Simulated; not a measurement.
# BaDy2CoO5, PBE: a self-consistent calculation at fixed positions

Program: an electronic-structure code (development build), plane waves with its own PAW datasets. The cell matches entry 2002135 of the Crystallography Open Database, at 0.988 times its volume per atom.

## Input

Lengths are in Å, energies in eV and positions fractional. Keys for the starting density, mixing and convergence are left out.

```yaml
crystal:
  lattice:
    - [0.0, 5.775419, 0.0]
    - [3.740376, 0.0, 0.0]
    - [1.870188, 2.88771, -5.734579]
  atoms:
    - { symbol: Ba, position: [0.0, 0.0, 0.0] }
    - { symbol: Dy, position: [0.7036, 0.2036, 0.5928] }
    - { symbol: Dy, position: [0.2964, 0.7964, 0.4072] }
    - { symbol: Co, position: [0.5, 0.5, 0.0] }
    - { symbol: O, position: [0.5, 0.0, 0.0] }
    - { symbol: O, position: [0.109, 0.351, 0.298] }
    - { symbol: O, position: [0.593, 0.351, 0.298] }
    - { symbol: O, position: [0.891, 0.649, 0.702] }
    - { symbol: O, position: [0.407, 0.649, 0.702] }
kpoints:
  mp_grid: { grid: [4, 5, 3], shift: [0.0, 0.5, 0.0] }
magnetization:
  spin_polarized: false
scf:
  occupations: { method: fermi_dirac }
  lower_state_search: "off"
hamiltonian:
  pseudopotentials: { kind: paw }
  xc: pbe
basis:
  ecutwfc: 420
```

## Result

- Free energy: -35126.2855 eV per cell, -3902.9206 eV per atom (its zero depends on the PAW datasets)
- Energy extrapolated to zero smearing: -35125.5009 eV per cell
- Valence electrons: 97
- k-points at the start of the run: 31
- Spin: not polarised

Electrons near each atom are the smooth valence density's integral over a sphere (radii in Å: Ba 1.40, Dy 1.40, Co 1.39, O 0.95). The spheres may overlap, only waves up to 11 Å⁻¹ are summed, and the values aren't ionic charges.

| Atom | Electrons |
|---|---|
| Ba 1 | 7.36 |
| Dy 2 | 18.05 |
| Dy 3 | 18.05 |
| Co 4 | 17.09 |
| O 5 | 5.76 |
| O 6 | 5.63 |
| O 7 | 5.63 |
| O 8 | 5.63 |
| O 9 | 5.63 |

Long-wave Fourier components of the smooth valence density, as the integral over the cell of the density times exp(-iG·r), in electrons:

| h k l | d, Å | Re | Im |
|---|---|---|---|
| 0 0 1 | 5.735 | -7.17 | 0.00 |
| 1 0 1 | 5.158 | -24.2 | 0.00 |
| 1 0 0 | 5.158 | -24.2 | 0.00 |
| 0 1 0 | 3.556 | -7.74 | 0.00 |
| 0 1 1 | 3.556 | -7.74 | 0.00 |
| 1 0 2 | 3.188 | 7.48 | 0.00 |
| 1 0 -1 | 3.188 | 7.48 | 0.00 |
| 1 1 1 | 3.139 | -13.5 | 0.00 |
| 1 -1 0 | 3.139 | -13.5 | 0.00 |
| 2 0 1 | 2.888 | 26.8 | 0.00 |
| 0 0 2 | 2.867 | 14.9 | 0.00 |
| 1 1 0 | 2.754 | 30.2 | 0.00 |
| 1 1 2 | 2.754 | 30.2 | 0.00 |
| 1 -1 1 | 2.754 | 30.2 | 0.00 |

This state isn't known to be the ground state. Spin polarisation was switched off, and a magnetic state may lie much lower.
